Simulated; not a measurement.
# Na4Ge4Au4, PBE: a self-consistent calculation at fixed positions

Program: an electronic-structure code (development build), plane waves with its own PAW datasets. The cell is disordered. It was generated, and needn't be a real material.

## Input

Lengths are in Å, energies in eV and positions fractional. Keys for the starting density, mixing and convergence are left out.

```yaml
crystal:
  lattice:
    - [6.480282, -0.188144, 0.616025]
    - [0.102002, 5.931932, 0.806569]
    - [-1.028552, 0.292567, 6.501143]
  atoms:
    - { symbol: Na, position: [0.583993, 0.939812, 0.843325] }
    - { symbol: Na, position: [0.869581, 0.254548, 0.557889] }
    - { symbol: Na, position: [0.626724, 0.489621, 0.157836] }
    - { symbol: Na, position: [0.0154, 0.709633, 0.962999] }
    - { symbol: Ge, position: [0.313999, 0.749227, 0.282031] }
    - { symbol: Ge, position: [0.591256, 0.613094, 0.562636] }
    - { symbol: Ge, position: [0.274354, 0.413014, 0.700458] }
    - { symbol: Ge, position: [0.906111, 0.226891, 0.988714] }
    - { symbol: Au, position: [0.301096, 0.172543, 0.090796] }
    - { symbol: Au, position: [0.988449, 0.729356, 0.49947] }
    - { symbol: Au, position: [0.270877, 0.064704, 0.507143] }
    - { symbol: Au, position: [0.679357, 0.983767, 0.272219] }
kpoints:
  mp_grid: { grid: [3, 3, 3], shift: [0.0, 0.0, 0.0] }
magnetization:
  spin_polarized: false
scf:
  occupations: { method: fermi_dirac }
  lower_state_search: "off"
hamiltonian:
  pseudopotentials: { kind: paw }
  xc: pbe
basis:
  ecutwfc: 420
```

## Result

- Free energy: -75723.1972 eV per cell, -6310.2664 eV per atom (its zero depends on the PAW datasets)
- Energy extrapolated to zero smearing: -75723.1309 eV per cell
- Valence electrons: 168
- k-points at the start of the run: 14
- Spin: not polarised

Electrons near each atom are the smooth valence density's integral over a sphere (radii in Å: Na 1.40, Ge 1.40, Au 1.40). The spheres may overlap, only waves up to 11 Å⁻¹ are summed, and the values aren't ionic charges.

| Atom | Electrons |
|---|---|
| Na 1 | 8.36 |
| Na 2 | 8.43 |
| Na 3 | 8.39 |
| Na 4 | 8.31 |
| Ge 5 | 13.02 |
| Ge 6 | 12.97 |
| Ge 7 | 12.84 |
| Ge 8 | 12.79 |
| Au 9 | 17.90 |
| Au 10 | 17.89 |
| Au 11 | 17.89 |
| Au 12 | 17.91 |

Long-wave Fourier components of the smooth valence density, as its integral over the cell times exp(-iG·r), in electrons:

| h k l | d, Å | Re | Im |
|---|---|---|---|
| 1 0 0 | 6.499 | -3.95 | -11.5 |
| 0 0 1 | 6.474 | -18.2 | -15.1 |
| 0 1 0 | 5.895 | 16.2 | 0.78 |
| 0 1 1 | 4.796 | 10.9 | -44.1 |
| 1 0 -1 | 4.742 | -4.00 | -5.95 |
| 1 0 1 | 4.446 | 3.37 | 16.4 |
| 1 1 0 | 4.393 | -13.7 | -3.00 |
| 1 -1 0 | 4.340 | 3.78 | -2.66 |
| 0 1 -1 | 4.023 | -4.73 | -4.66 |
| 1 -1 -1 | 3.930 | -0.15 | 1.52 |
| 1 1 1 | 3.791 | -6.40 | -2.92 |
| 1 1 -1 | 3.497 | -0.96 | 10.7 |
| 1 -1 1 | 3.349 | -12.3 | 18.8 |
| 2 0 0 | 3.249 | -16.7 | 6.02 |

This state isn't known to be the ground state.
